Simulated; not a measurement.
# Ge4S4, a composed functional: a self-consistent calculation at fixed positions

Program: an electronic-structure code (development build), plane waves with its own PAW datasets. The cell is a known structure type with other elements put in, at an estimated volume, with no exact symmetry. It was generated, and needn't be a real material.

## Input

Lengths are in Å, energies in eV and positions fractional. Keys for the starting density, mixing and convergence are left out.

```yaml
crystal:
  lattice:
    - [4.23866565, -0.0009525, 0.00077428]
    - [-0.00083072, 3.69353228, 0.00014852]
    - [0.00190797, 0.00041783, 10.43950943]
  atoms:
    - { symbol: Ge, position: [0.118599, 0.266967, 0.878054] }
    - { symbol: Ge, position: [0.418863, 0.215148, 0.367639] }
    - { symbol: Ge, position: [0.603932, 0.758435, 0.616549] }
    - { symbol: Ge, position: [0.883482, 0.743346, 0.112069] }
    - { symbol: S, position: [0.506082, 0.229362, 0.139767] }
    - { symbol: S, position: [0.99671, 0.211001, 0.648989] }
    - { symbol: S, position: [0.015739, 0.802693, 0.363172] }
    - { symbol: S, position: [0.511493, 0.704318, 0.847169] }
kpoints:
  mp_grid: { grid: [4, 5, 2], shift: [0.5, 0.5, 0.0] }
magnetization:
  spin_polarized: false
scf:
  occupations: { method: gaussian, width: 0.0443 }
  lower_state_search: "off"
hamiltonian:
  pseudopotentials: { kind: paw }
  xc:
    exchange: { pbe: { weight: 1.0, kappa: 0.548, mu: 0.2157 } }
    correlation: lyp
basis:
  ecutwfc: 420
```

## Result

- Free energy: -20754.0941 eV per cell, -2594.2618 eV per atom (its zero depends on the PAW datasets)
- Energy extrapolated to zero smearing: -20754.0941 eV per cell
- Valence electrons: 80
- k-points at the start of the run: 20
- Spin: not polarised

Electrons near each atom are the smooth valence density's integral over a sphere (radii in Å: Ge 1.40, S 1.32). The spheres may overlap, only waves up to 11 Å⁻¹ are summed, and the values aren't ionic charges.

| Atom | Electrons |
|---|---|
| Ge 1 | 12.77 |
| Ge 2 | 12.81 |
| Ge 3 | 12.73 |
| Ge 4 | 12.68 |
| S 5 | 5.38 |
| S 6 | 5.34 |
| S 7 | 5.30 |
| S 8 | 5.36 |

Long-wave Fourier components of the smooth valence density, as its integral over the cell times exp(-iG·r), in electrons:

| h k l | d, Å | Re | Im |
|---|---|---|---|
| 0 0 1 | 10.440 | 0.66 | 0.22 |
| 0 0 2 | 5.220 | -1.77 | 0.17 |
| 1 0 0 | 4.239 | -2.07 | 1.33 |
| 1 0 1 | 3.928 | 16.8 | 0.86 |
| 1 0 -1 | 3.927 | 14.7 | -2.23 |
| 0 1 0 | 3.693 | 2.73 | 0.05 |
| 0 1 1 | 3.482 | -5.15 | -3.87 |
| 0 1 -1 | 3.482 | -3.71 | 2.19 |
| 0 0 3 | 3.480 | 1.97 | -0.41 |
| 1 0 2 | 3.291 | 26.4 | 1.25 |
| 1 0 -2 | 3.290 | -23.0 | 2.41 |
| 0 1 2 | 3.015 | 27.7 | 3.22 |
| 0 1 -2 | 3.015 | -28.5 | 2.93 |
| 1 -1 0 | 2.785 | 20.6 | -1.04 |

This state isn't known to be the ground state.
